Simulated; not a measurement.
# SeEu, r2SCAN with spin-orbit coupling: a self-consistent calculation at fixed positions

Program: an electronic-structure code (development build), plane waves with its own PAW datasets. The cell is a known structure type with other elements put in, then strained and with its atoms displaced. It was generated, and needn't be a real material.

## Input

Lengths are in Å, energies in eV and positions fractional. Keys for the starting density, mixing and convergence are left out.

```yaml
crystal:
  lattice:
    - [0.004048, 2.992031, 2.992381]
    - [2.99561, -0.003874, 3.000303]
    - [2.986406, 2.990749, 0.005329]
  atoms:
    - { symbol: Se, position: [0.492564, 0.506773, 0.513013] }
    - { symbol: Eu, position: [0.993285, 0.124304, 0.866618], spin: 7, spin_axis: [-0.32473, -0.67947, 0.65793] }
kpoints:
  mp_grid: { grid: [5, 5, 5], shift: [0.0, 0.0, 0.5] }
magnetization:
  noncollinear: true
  spin_orbit: true
scf:
  occupations: { method: fermi_dirac }
hamiltonian:
  pseudopotentials: { kind: paw_fr }
  xc: r2scan
basis:
  ecutwfc: 500
```

## Result

- Free energy: -14240.7639 eV per cell, -7120.3820 eV per atom (its zero depends on the PAW datasets)
- Energy extrapolated to zero smearing: -14240.7536 eV per cell
- Valence electrons: 33
- k-points at the start of the run: 125
- Spin: spinor wavefunctions
- Total spin moment of the cell: about (-2.3, -4.7, 4.6) μB

Electrons near each atom are the smooth valence density's integral over a sphere (radii in Å: Se 1.40, Eu 1.40). The spheres may overlap, only waves up to 11 Å⁻¹ are summed, and the values aren't ionic charges. The spin moments are the program's own, under a smooth weight round each atom that overlaps its neighbours', so an atom can show some of a neighbour's spin and they needn't add up to the total.

| Atom | Electrons | Spin moment (x, y, z), μB |
|---|---|---|
| Se 1 | 15.34 | 0.01, 0.01, -0.01 |
| Eu 2 | 14.96 | -2.09, -4.38, 4.24 |

Long-wave Fourier components of the smooth valence density, as the integral over the cell of the density times exp(-iG·r), in electrons:

| h k l | d, Å | Re | Im |
|---|---|---|---|
| 0 1 0 | 3.463 | -4.20 | -7.22 |
| 1 1 1 | 3.457 | -1.06 | 2.01 |
| 1 0 0 | 3.451 | -1.04 | -0.10 |
| 0 0 1 | 3.449 | -4.61 | 9.12 |
| 1 1 0 | 2.994 | 18.2 | -6.50 |
| 1 0 1 | 2.993 | 17.2 | 7.10 |
| 0 1 1 | 2.989 | 20.6 | -0.81 |
| 1 2 1 | 2.120 | 13.3 | -5.14 |
| 0 1 -1 | 2.118 | 7.88 | -6.25 |
| 1 -1 0 | 2.117 | 12.6 | 5.55 |
| 2 1 1 | 2.116 | 14.7 | 0.67 |
| 1 1 2 | 2.113 | 12.0 | 3.98 |
| 1 0 -1 | 2.111 | 12.7 | -3.63 |
| 1 2 0 | 1.808 | -6.67 | -4.83 |

This state isn't known to be the ground state.
